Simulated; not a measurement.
# Co2Se4, PBE with spin-orbit coupling: a self-consistent calculation at fixed positions

Program: an electronic-structure code (development build), plane waves with its own PAW datasets. The cell is a known structure type with other elements put in, at an estimated volume. It was generated, and needn't be a real material.

## Input

Lengths are in Å, energies in eV and positions fractional. Keys for the starting density, mixing and convergence are left out.

```yaml
crystal:
  lattice:
    - [4.824207, 0.0, 0.0]
    - [0.0, 5.82598, 0.0]
    - [0.0, 0.0, 3.609431]
  atoms:
    - { symbol: Co, position: [0.0, 0.0, 0.0], spin: 3, spin_axis: [0.0, 0.0, 1.0] }
    - { symbol: Co, position: [0.5, 0.5, 0.5], spin: 3, spin_axis: [0.0, 0.0, 1.0] }
    - { symbol: Se, position: [0.2138, 0.3694, 0.0] }
    - { symbol: Se, position: [0.7862, 0.6306, 0.0] }
    - { symbol: Se, position: [0.7138, 0.1306, 0.5] }
    - { symbol: Se, position: [0.2862, 0.8694, 0.5] }
kpoints:
  mp_grid: { grid: [4, 3, 5], shift: [0.0, 0.5, 0.0] }
magnetization:
  noncollinear: true
  spin_orbit: true
scf:
  occupations: { method: fermi_dirac }
hamiltonian:
  pseudopotentials: { kind: paw_fr }
  xc: pbe
basis:
  ecutwfc: 420
```

## Result

- Free energy: -32131.5751 eV per cell, -5355.2625 eV per atom (its zero depends on the PAW datasets)
- Energy extrapolated to zero smearing: -32131.5061 eV per cell
- Valence electrons: 98
- k-points at the start of the run: 18
- Spin: spinor wavefunctions
- Total spin moment of the cell: about (0.0, 0.0, 0.8) μB

Electrons near each atom are the smooth valence density's integral over a sphere (radii in Å: Co 1.39, Se 1.40). The spheres may overlap, only waves up to 11 Å⁻¹ are summed, and the values aren't ionic charges. The spin moments are the program's own, under a smooth weight round each atom that overlaps its neighbours', so an atom can show some of a neighbour's spin and they needn't add up to the total.

| Atom | Electrons | Spin moment (x, y, z), μB |
|---|---|---|
| Co 1 | 17.05 | 0.00, 0.00, 0.38 |
| Co 2 | 17.05 | 0.00, 0.00, 0.38 |
| Se 3 | 15.11 | 0.00, 0.00, 0.01 |
| Se 4 | 15.11 | 0.00, 0.00, 0.01 |
| Se 5 | 15.11 | 0.00, 0.00, 0.01 |
| Se 6 | 15.11 | 0.00, 0.00, 0.01 |

Long-wave Fourier components of the smooth valence density, as its integral over the cell times exp(-iG·r), in electrons:

| h k l | d, Å | Re | Im |
|---|---|---|---|
| 1 1 0 | 3.716 | 20.2 | 0.00 |
| 1 -1 0 | 3.716 | 20.2 | 0.00 |
| 0 1 1 | 3.068 | -4.39 | 0.00 |
| 0 1 -1 | 3.068 | -4.39 | 0.00 |
| 0 2 0 | 2.913 | 21.9 | 0.00 |
| 1 0 1 | 2.890 | 34.3 | 0.00 |
| 1 0 -1 | 2.890 | 34.3 | 0.00 |
| 1 1 1 | 2.589 | -27.8 | 0.00 |
| 1 1 -1 | 2.589 | -27.8 | 0.00 |
| 1 -1 1 | 2.589 | 27.8 | 0.00 |
| 1 -1 -1 | 2.589 | 27.8 | 0.00 |
| 1 2 0 | 2.494 | 36.9 | 0.00 |
| 1 -2 0 | 2.494 | -36.9 | 0.00 |
| 2 0 0 | 2.412 | -11.2 | 0.00 |

This state isn't known to be the ground state.
